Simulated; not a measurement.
# Cu4Ge2O8, a composed functional: a self-consistent calculation at fixed positions

Program: an electronic-structure code (development build), plane waves with its own PAW datasets. The cell matches entry 1524532 of the Crystallography Open Database, at 1.035 times its volume per atom.

## Input

Lengths are in Å, energies in eV and positions fractional. Keys for the starting density, mixing and convergence are left out.

```yaml
crystal:
  lattice:
    - [-2.82853332, 2.82853332, 4.75130888]
    - [2.82853332, -2.82853332, 4.75130888]
    - [2.82853332, 2.82853332, -4.75130888]
  atoms:
    - { symbol: Cu, position: [0.875, 0.625, 0.25] }
    - { symbol: Cu, position: [0.375, 0.625, 0.25] }
    - { symbol: Cu, position: [0.375, 0.625, 0.75] }
    - { symbol: Cu, position: [0.375, 0.125, 0.75] }
    - { symbol: Ge, position: [0.0, 0.0, 0.0] }
    - { symbol: Ge, position: [0.75, 0.25, 0.5] }
    - { symbol: O, position: [0.6, 0.359, 0.241] }
    - { symbol: O, position: [0.109, 0.368, 0.259] }
    - { symbol: O, position: [0.118, 0.359, 0.759] }
    - { symbol: O, position: [0.109, 0.85, 0.741] }
    - { symbol: O, position: [0.15, 0.891, 0.259] }
    - { symbol: O, position: [0.641, 0.4, 0.759] }
    - { symbol: O, position: [0.632, 0.891, 0.741] }
    - { symbol: O, position: [0.641, 0.882, 0.241] }
kpoints:
  mp_grid: { grid: [4, 4, 5], shift: [0.5, 0.5, 0.5] }
magnetization:
  spin_polarized: false
scf:
  occupations: { method: fermi_dirac }
  lower_state_search: "off"
hamiltonian:
  pseudopotentials: { kind: paw }
  xc: { exchange: { rpbe: 0.37, rpw86: 0.63 }, correlation: pbesol }
basis:
  ecutwfc: 420
```

## Result

- Free energy: -39823.9871 eV per cell, -2844.5705 eV per atom (its zero depends on the PAW datasets)
- Energy extrapolated to zero smearing: -39823.8458 eV per cell
- Valence electrons: 152
- k-points at the start of the run: 26
- Spin: not polarised

Electrons near each atom are the smooth valence density's integral over a sphere (radii in Å: Cu 1.40, Ge 1.40, O 0.95). The spheres may overlap, only waves up to 11 Å⁻¹ are summed, and the values aren't ionic charges.

| Atom | Electrons |
|---|---|
| Cu 1 | 18.88 |
| Cu 2 | 18.88 |
| Cu 3 | 18.88 |
| Cu 4 | 18.88 |
| Ge 5 | 14.47 |
| Ge 6 | 14.47 |
| O 7 | 5.73 |
| O 8 | 5.73 |
| O 9 | 5.73 |
| O 10 | 5.73 |
| O 11 | 5.73 |
| O 12 | 5.73 |
| O 13 | 5.73 |
| O 14 | 5.73 |

Long-wave Fourier components of the smooth valence density, as its integral over the cell times exp(-iG·r), in electrons:

| h k l | d, Å | Re | Im |
|---|---|---|---|
| 0 1 0 | 4.861 | -11.5 | 11.5 |
| 0 1 -1 | 4.861 | -11.5 | -11.5 |
| 1 0 0 | 4.861 | -11.5 | -11.5 |
| 1 0 -1 | 4.861 | -11.5 | 11.5 |
| 0 2 -1 | 3.060 | 18.6 | 0.00 |
| 1 1 0 | 3.060 | 18.6 | 0.00 |
| 1 1 -2 | 3.060 | 18.6 | 0.00 |
| 2 0 -1 | 3.060 | 18.6 | 0.00 |
| 1 -1 1 | 2.829 | 18.4 | 0.00 |
| 1 -1 -1 | 2.829 | 18.4 | 0.00 |
| 1 2 -2 | 2.764 | 32.9 | -32.9 |
| 1 2 -1 | 2.764 | 32.9 | 32.9 |
| 2 1 -2 | 2.764 | 32.9 | 32.9 |
| 2 1 -1 | 2.764 | 32.9 | -32.9 |

This state isn't known to be the ground state.
